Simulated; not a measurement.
# Er2Si4Ni2, r2SCAN +U: a self-consistent calculation at fixed positions

Program: an electronic-structure code (development build), plane waves with its own PAW datasets. The cell is a known structure type with other elements put in, at an estimated volume. It was generated, and needn't be a real material.

## Input

Lengths are in Å, energies in eV and positions fractional. Keys for the starting density, mixing and convergence are left out.

```yaml
crystal:
  lattice:
    - [3.917919, 0.0, 0.0]
    - [1.958959, -7.997257, 0.0]
    - [0.0, 0.0, -3.880055]
  symmetry: { detect: false, time_reversal: true }
  atoms:
    - { symbol: Er, position: [0.108, 0.784, 0.75] }
    - { symbol: Er, position: [0.892, 0.216, 0.25] }
    - { symbol: Si, position: [0.2534, 0.4932, 0.25] }
    - { symbol: Si, position: [0.7466, 0.5068, 0.75] }
    - { symbol: Si, position: [0.4581, 0.0838, 0.75] }
    - { symbol: Si, position: [0.5419, 0.9162, 0.25] }
    - { symbol: Ni, position: [0.6801, 0.6398, 0.25] }
    - { symbol: Ni, position: [0.3199, 0.3602, 0.75] }
kpoints:
  mp_grid: { grid: [5, 3, 5], shift: [0.0, 0.0, 0.0] }
magnetization:
  spin_polarized: false
scf:
  occupations: { method: fermi_dirac }
hamiltonian:
  pseudopotentials: { kind: paw }
  xc: r2scan
  hubbard:
    projectors: all-electron-ortho-atomic
    sites:
      - { species: Er, l: f, u_eff: 3.83 }
      - { species: Ni, l: d, u_eff: 5.32 }
basis:
  ecutwfc: 500
```

## Result

- Free energy: -38439.0850 eV per cell, -4804.8856 eV per atom (its zero depends on the PAW datasets)
- Energy extrapolated to zero smearing: -38439.0033 eV per cell
- Valence electrons: 96
- k-points at the start of the run: 38
- Spin: not polarised

Electrons near each atom are the smooth valence density's integral over a sphere (radii in Å: Er 1.40, Si 1.40, Ni 1.38). The spheres may overlap, only waves up to 11 Å⁻¹ are summed, and the values aren't ionic charges.

| Atom | Electrons |
|---|---|
| Er 1 | 20.13 |
| Er 2 | 20.13 |
| Si 3 | 3.88 |
| Si 4 | 3.88 |
| Si 5 | 3.68 |
| Si 6 | 3.68 |
| Ni 7 | 18.57 |
| Ni 8 | 18.57 |

Eigenvalues of the Hubbard occupation matrices (for one spin):

- Er 1 4f: 0.00 0.95 0.96 0.96 0.99 0.99 1.00
- Er 2 4f: 0.00 0.95 0.96 0.96 0.99 0.99 1.00
- Ni 7 3d: 0.85 0.89 0.92 0.92 0.94
- Ni 8 3d: 0.85 0.89 0.92 0.92 0.94

Long-wave Fourier components of the smooth valence density, as its integral over the cell times exp(-iG·r), in electrons:

| h k l | d, Å | Re | Im |
|---|---|---|---|
| 0 1 0 | 7.997 | -14.2 | 0.00 |
| 0 2 0 | 3.999 | -30.9 | 0.00 |
| 1 0 0 | 3.805 | 9.46 | 0.00 |
| 1 1 0 | 3.805 | 9.46 | 0.00 |
| 0 1 1 | 3.491 | -7.09 | 0.00 |
| 0 1 -1 | 3.491 | 7.09 | 0.00 |
| 1 -1 0 | 3.157 | 12.2 | 0.00 |
| 1 2 0 | 3.157 | 12.2 | 0.00 |
| 0 2 1 | 2.785 | -35.8 | 0.00 |
| 0 2 -1 | 2.785 | 35.8 | 0.00 |
| 1 0 1 | 2.717 | 39.5 | 0.00 |
| 1 0 -1 | 2.717 | -39.5 | 0.00 |
| 1 1 1 | 2.717 | -39.5 | 0.00 |
| 1 1 -1 | 2.717 | 39.5 | 0.00 |

This state isn't known to be the ground state.
